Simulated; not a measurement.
# TaB2, PBE with spin-orbit coupling: a self-consistent calculation at fixed positions

Program: an electronic-structure code (development build), plane waves with its own PAW datasets. The cell matches entry 1510843 of the Crystallography Open Database, at 1.026 times its volume per atom.

## Input

Lengths are in Å, energies in eV and positions fractional. Keys for the starting density, mixing and convergence are left out.

```yaml
crystal:
  lattice:
    - [3.103999, 0.0, 0.0]
    - [-1.551999, 2.688145, 0.0]
    - [0.0, 0.0, 3.292578]
  atoms:
    - { symbol: Ta, position: [0.0, 0.0, 0.0] }
    - { symbol: B, position: [0.3333, 0.6667, 0.5] }
    - { symbol: B, position: [0.6666, 0.3333, 0.5] }
kpoints:
  mp_grid: { grid: [7, 7, 6], shift: [0.0, 0.0, 0.0] }
magnetization:
  noncollinear: true
  spin_orbit: true
scf:
  occupations: { method: fermi_dirac }
hamiltonian:
  pseudopotentials: { kind: paw_fr }
  xc: pbe
basis:
  ecutwfc: 420
```

## Result

- Free energy: -10268.5758 eV per cell, -3422.8586 eV per atom (its zero depends on the PAW datasets)
- Energy extrapolated to zero smearing: -10268.5570 eV per cell
- Valence electrons: 19
- k-points at the start of the run: 64
- Spin: spinor wavefunctions, with every site's spin moment under 0.01 μB

Electrons near each atom are the smooth valence density's integral over a sphere (radii in Å: Ta 1.40, B 1.15). The spheres may overlap, only waves up to 11 Å⁻¹ are summed, and the values aren't ionic charges.

| Atom | Electrons |
|---|---|
| Ta 1 | 11.62 |
| B 2 | 3.45 |
| B 3 | 3.45 |

Long-wave Fourier components of the smooth valence density, as its integral over the cell times exp(-iG·r), in electrons:

| h k l | d, Å | Re | Im |
|---|---|---|---|
| 0 0 1 | 3.293 | 4.13 | 0.00 |
| 0 1 0 | 2.688 | 4.52 | 0.00 |
| 1 0 0 | 2.688 | 4.51 | 0.00 |
| 1 -1 0 | 2.688 | 4.51 | 0.00 |
| 0 1 1 | 2.082 | 4.35 | 0.00 |
| 0 1 -1 | 2.082 | 4.35 | 0.00 |
| 1 0 1 | 2.082 | 4.35 | 0.00 |
| 1 0 -1 | 2.082 | 4.35 | 0.00 |
| 1 -1 1 | 2.082 | 4.35 | 0.00 |
| 1 -1 -1 | 2.082 | 4.35 | 0.00 |
| 0 0 2 | 1.646 | 2.48 | 0.00 |
| 1 1 0 | 1.552 | 1.92 | 0.00 |
| 1 -2 0 | 1.552 | 1.92 | 0.00 |
| 2 -1 0 | 1.552 | 1.92 | 0.00 |

This state isn't known to be the ground state.
